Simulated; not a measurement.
# Cr4V2C4, PBE: a self-consistent calculation at fixed positions

Program: an electronic-structure code (development build), plane waves with its own PAW datasets. The cell is a slab in vacuum. It was generated, and needn't be a real material.

## Input

Lengths are in Å, energies in eV and positions fractional. Keys for the starting density, mixing and convergence are left out.

```yaml
crystal:
  lattice:
    - [4.901604, 0.0, 0.0]
    - [0.868269, -2.724431, 0.0]
    - [0.0, 0.0, 16.772794]
  atoms:
    - { symbol: Cr, position: [0.730495, 0.121414, 0.330508], spin: 3.0 }
    - { symbol: Cr, position: [0.289871, 0.824736, 0.113997], spin: 3.0 }
    - { symbol: Cr, position: [0.287787, 0.846945, 0.384401], spin: 3.0 }
    - { symbol: Cr, position: [0.709973, 0.118022, 0.170606], spin: 3.0 }
    - { symbol: V, position: [0.215011, 0.373382, 0.246181], spin: 2.0 }
    - { symbol: V, position: [0.819964, 0.584253, 0.036287], spin: 2.0 }
    - { symbol: C, position: [0.46889, 0.715256, 0.247954] }
    - { symbol: C, position: [0.510244, 0.236623, 0.035924] }
    - { symbol: C, position: [0.019224, 0.471677, 0.349958] }
    - { symbol: C, position: [0.991682, 0.508383, 0.147056] }
kpoints:
  mp_grid: { grid: [4, 7, 1], shift: [0.0, 0.0, 0.0] }
magnetization:
  spin_polarized: true
scf:
  occupations: { method: fermi_dirac }
hamiltonian:
  pseudopotentials: { kind: paw }
  xc: pbe
basis:
  ecutwfc: 420
```

## Result

- Free energy: -20335.7781 eV per cell, -2033.5778 eV per atom (its zero depends on the PAW datasets)
- Energy extrapolated to zero smearing: -20335.6282 eV per cell
- Valence electrons: 98
- k-points at the start of the run: 15
- Spin: collinear
- Total spin moment of the cell: about 0.9 μB

Electrons near each atom are the smooth valence density's integral over a sphere (radii in Å: Cr 1.40, V 1.40, C 1.06). The spheres may overlap, only waves up to 11 Å⁻¹ are summed, and the values aren't ionic charges. The spin moments are the program's own, from other spheres that don't overlap.

| Atom | Electrons | Spin moment, μB |
|---|---|---|
| Cr 1 | 13.79 | -1.26 |
| Cr 2 | 13.94 | -0.15 |
| Cr 3 | 13.63 | 1.85 |
| Cr 4 | 14.12 | 0.09 |
| V 5 | 13.64 | -0.08 |
| V 6 | 12.55 | 0.07 |
| C 7 | 4.06 | 0.01 |
| C 8 | 3.65 | -0.01 |
| C 9 | 4.06 | -0.03 |
| C 10 | 4.15 | 0.00 |

Long-wave Fourier components of the smooth valence density, as its integral over the cell times exp(-iG·r), in electrons:

| h k l | d, Å | Re | Im |
|---|---|---|---|
| 0 0 1 | 16.773 | 16.7 | -69.2 |
| 0 0 2 | 8.386 | -14.6 | -7.60 |
| 0 0 3 | 5.591 | 10.8 | -15.7 |
| 1 0 0 | 4.670 | -3.18 | -1.16 |
| 1 0 1 | 4.499 | -3.41 | 11.9 |
| 1 0 -1 | 4.499 | 4.09 | 6.25 |
| 0 0 4 | 4.193 | -15.1 | -9.93 |
| 1 0 2 | 4.080 | 5.46 | 5.02 |
| 1 0 -2 | 4.080 | -2.32 | 3.80 |
| 1 0 3 | 3.584 | -0.60 | 7.21 |
| 1 0 -3 | 3.584 | 4.91 | 6.29 |
| 0 0 5 | 3.355 | 5.90 | 8.39 |
| 1 0 4 | 3.120 | 8.65 | 4.01 |
| 1 0 -4 | 3.120 | -4.60 | 8.35 |

This state isn't known to be the ground state.
